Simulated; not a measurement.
# ReO6MgSr2, BLYP: a self-consistent calculation at fixed positions

Program: an electronic-structure code (development build), plane waves with its own PAW datasets. The cell is strained, with displaced atoms. It was generated, and needn't be a real material.

## Input

Lengths are in Å, energies in eV and positions fractional. Keys for the starting density, mixing and convergence are left out.

```yaml
crystal:
  lattice:
    - [0.008689, 5.621101, 0.005566]
    - [5.728466, 0.008689, -0.009889]
    - [2.875611, 2.810937, -4.008824]
  atoms:
    - { symbol: Re, position: [0.00797, 0.975318, 0.01715] }
    - { symbol: O, position: [0.224154, 0.266272, 0.004058] }
    - { symbol: O, position: [0.261512, 0.771773, 0.002209] }
    - { symbol: O, position: [0.740153, 0.779147, 0.991217] }
    - { symbol: O, position: [0.75239, 0.258699, 0.996846] }
    - { symbol: Mg, position: [0.461835, 0.472725, 0.057355] }
    - { symbol: O, position: [0.230396, 0.247706, 0.495603] }
    - { symbol: O, position: [0.767069, 0.770254, 0.47872] }
    - { symbol: Sr, position: [0.747885, 0.251713, 0.483414] }
    - { symbol: Sr, position: [0.245302, 0.748591, 0.514095] }
kpoints:
  mp_grid: { grid: [4, 4, 5], shift: [0.5, 0.0, 0.5] }
magnetization:
  spin_polarized: false
scf:
  occupations: { method: methfessel_paxton, width: 0.0329 }
  lower_state_search: "off"
hamiltonian:
  pseudopotentials: { kind: paw }
  xc: blyp
basis:
  ecutwfc: 420
```

## Result

- Free energy: -23358.3959 eV per cell, -2335.8396 eV per atom (its zero depends on the PAW datasets)
- Energy extrapolated to zero smearing: -23358.3960 eV per cell
- Valence electrons: 81
- k-points at the start of the run: 40
- Spin: not polarised

Electrons near each atom are the smooth valence density's integral over a sphere (radii in Å: Re 1.40, O 0.95, Mg 1.40, Sr 1.40). The spheres may overlap, only waves up to 11 Å⁻¹ are summed, and the values aren't ionic charges.

| Atom | Electrons |
|---|---|
| Re 1 | 14.31 |
| O 2 | 5.71 |
| O 3 | 5.79 |
| O 4 | 5.69 |
| O 5 | 5.66 |
| Mg 6 | 10.26 |
| O 7 | 5.75 |
| O 8 | 5.73 |
| Sr 9 | 8.02 |
| Sr 10 | 8.01 |

Long-wave Fourier components of the smooth valence density, as its integral over the cell times exp(-iG·r), in electrons:

| h k l | d, Å | Re | Im |
|---|---|---|---|
| 0 1 1 | 4.668 | 2.13 | 1.94 |
| 0 1 0 | 4.652 | 4.24 | -0.12 |
| 1 0 0 | 4.606 | 4.54 | -2.38 |
| 1 0 1 | 4.598 | 2.75 | -0.51 |
| 1 1 1 | 4.018 | 16.0 | -0.87 |
| 0 0 1 | 4.007 | 15.7 | -4.66 |
| 1 -1 0 | 4.006 | 15.7 | 0.94 |
| 0 2 1 | 2.864 | 14.8 | 5.24 |
| 1 1 2 | 2.839 | 13.8 | -4.82 |
| 1 -1 -1 | 2.838 | 13.4 | 4.08 |
| 1 1 0 | 2.836 | 13.8 | 3.26 |
| 1 -1 1 | 2.827 | 13.4 | -3.55 |
| 2 0 1 | 2.811 | 14.2 | -0.81 |
| 1 2 2 | 2.436 | 0.53 | 1.03 |

This state isn't known to be the ground state.
